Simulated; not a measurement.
# Rb3Au3P2, PBE: a self-consistent calculation at fixed positions

Program: an electronic-structure code (development build), plane waves with its own PAW datasets. The cell is a known structure type with other elements put in, then strained and with its atoms displaced. It was generated, and needn't be a real material.

## Input

Lengths are in Å, energies in eV and positions fractional. Keys for the starting density, mixing and convergence are left out.

```yaml
crystal:
  lattice:
    - [3.168216, 5.527238, -0.014128]
    - [-3.22051, 5.55743, 0.006039]
    - [-3.225709, 1.857297, 7.207802]
  atoms:
    - { symbol: Rb, position: [0.509942, 0.006453, 0.505837] }
    - { symbol: Rb, position: [0.094344, 0.824401, 0.241966] }
    - { symbol: Rb, position: [0.92106, 0.136491, 0.772675] }
    - { symbol: Au, position: [0.484227, 0.51097, 0.993307] }
    - { symbol: Au, position: [0.007528, 0.492329, 0.018769] }
    - { symbol: Au, position: [0.489295, 0.991552, 0.004365] }
    - { symbol: P, position: [0.266024, 0.507493, 0.739229] }
    - { symbol: P, position: [0.780965, 0.471439, 0.26373] }
kpoints:
  mp_grid: { grid: [4, 4, 3], shift: [0.0, 0.5, 0.5] }
magnetization:
  spin_polarized: false
scf:
  occupations: { method: gaussian, width: 0.0301 }
  lower_state_search: "off"
hamiltonian:
  pseudopotentials: { kind: paw }
  xc: pbe
basis:
  ecutwfc: 420
```

## Result

- Free energy: -50764.2620 eV per cell, -6345.5328 eV per atom (its zero depends on the PAW datasets)
- Energy extrapolated to zero smearing: -50764.2620 eV per cell
- Valence electrons: 94
- k-points at the start of the run: 24
- Spin: not polarised

Electrons near each atom are the smooth valence density's integral over a sphere (radii in Å: Rb 1.40, Au 1.40, P 1.39). The spheres may overlap, only waves up to 11 Å⁻¹ are summed, and the values aren't ionic charges.

| Atom | Electrons |
|---|---|
| Rb 1 | 7.43 |
| Rb 2 | 7.47 |
| Rb 3 | 7.47 |
| Au 4 | 17.76 |
| Au 5 | 17.76 |
| Au 6 | 17.71 |
| P 7 | 4.28 |
| P 8 | 4.31 |

Long-wave Fourier components of the smooth valence density, as its integral over the cell times exp(-iG·r), in electrons:

| h k l | d, Å | Re | Im |
|---|---|---|---|
| 0 0 1 | 7.199 | 45.4 | -1.57 |
| 0 1 1 | 5.388 | -11.3 | 3.39 |
| 1 1 0 | 5.370 | -10.1 | 0.09 |
| 1 0 0 | 5.333 | -10.9 | -3.65 |
| 0 1 0 | 4.932 | -9.26 | 1.33 |
| 1 1 1 | 4.928 | -9.84 | 1.45 |
| 1 0 -1 | 4.922 | -8.66 | -0.50 |
| 0 1 2 | 3.882 | -7.15 | 1.95 |
| 1 1 -1 | 3.870 | -6.60 | -5.11 |
| 1 0 1 | 3.845 | -8.05 | -5.81 |
| 0 0 2 | 3.599 | 30.0 | -2.12 |
| 1 0 -2 | 3.410 | -24.4 | 0.24 |
| 1 1 2 | 3.404 | -24.6 | 4.58 |
| 0 1 -1 | 3.403 | -23.8 | -0.81 |

This state isn't known to be the ground state.
